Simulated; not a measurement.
# Zn2CaS2, PBE: a self-consistent calculation at fixed positions

Program: an electronic-structure code (development build), plane waves with its own PAW datasets. The cell is a known structure type with other elements put in, at an estimated volume. It was generated, and needn't be a real material.

## Input

Lengths are in Å, energies in eV and positions fractional. Keys for the starting density, mixing and convergence are left out.

```yaml
crystal:
  lattice:
    - [2.000131, 3.464329, 0.0]
    - [-2.000131, 3.464329, 0.0]
    - [0.0, 0.0, 6.62277]
  atoms:
    - { symbol: Zn, position: [0.3333, 0.3334, 0.37649] }
    - { symbol: Zn, position: [0.6667, 0.6666, 0.62351] }
    - { symbol: Ca, position: [0.0, 0.0, 0.0] }
    - { symbol: S, position: [0.3333, 0.3334, 0.7463] }
    - { symbol: S, position: [0.6667, 0.6666, 0.2537] }
kpoints:
  mp_grid: { grid: [5, 5, 3], shift: [0.0, 0.0, 0.5] }
magnetization:
  spin_polarized: false
scf:
  occupations: { method: fermi_dirac }
  lower_state_search: "off"
hamiltonian:
  pseudopotentials: { kind: paw }
  xc: pbe
basis:
  ecutwfc: 420
```

## Result

- Free energy: -10261.4665 eV per cell, -2052.2933 eV per atom (its zero depends on the PAW datasets)
- Energy extrapolated to zero smearing: -10261.4027 eV per cell
- Valence electrons: 46
- k-points at the start of the run: 24
- Spin: not polarised

Electrons near each atom are the smooth valence density's integral over a sphere (radii in Å: Zn 1.40, Ca 1.40, S 1.32). The spheres may overlap, only waves up to 11 Å⁻¹ are summed, and the values aren't ionic charges.

| Atom | Electrons |
|---|---|
| Zn 1 | 11.34 |
| Zn 2 | 11.34 |
| Ca 3 | 8.53 |
| S 4 | 5.46 |
| S 5 | 5.46 |

Long-wave Fourier components of the smooth valence density, as its integral over the cell times exp(-iG·r), in electrons:

| h k l | d, Å | Re | Im |
|---|---|---|---|
| 0 0 1 | 6.623 | -7.31 | 0.00 |
| 1 0 0 | 3.464 | -6.00 | 0.00 |
| 1 1 0 | 3.464 | -6.00 | 0.00 |
| 0 1 0 | 3.464 | -6.02 | 0.00 |
| 0 0 2 | 3.311 | 0.24 | 0.00 |
| 1 0 1 | 3.070 | 6.23 | 0.00 |
| 1 0 -1 | 3.070 | 17.5 | 0.00 |
| 1 1 1 | 3.070 | 17.5 | 0.00 |
| 1 1 -1 | 3.070 | 6.23 | 0.00 |
| 0 1 1 | 3.070 | 6.23 | 0.00 |
| 0 1 -1 | 3.070 | 17.5 | 0.00 |
| 1 0 2 | 2.394 | 18.5 | 0.00 |
| 1 0 -2 | 2.394 | -6.55 | 0.00 |
| 1 1 2 | 2.394 | -6.55 | 0.00 |

This state isn't known to be the ground state.
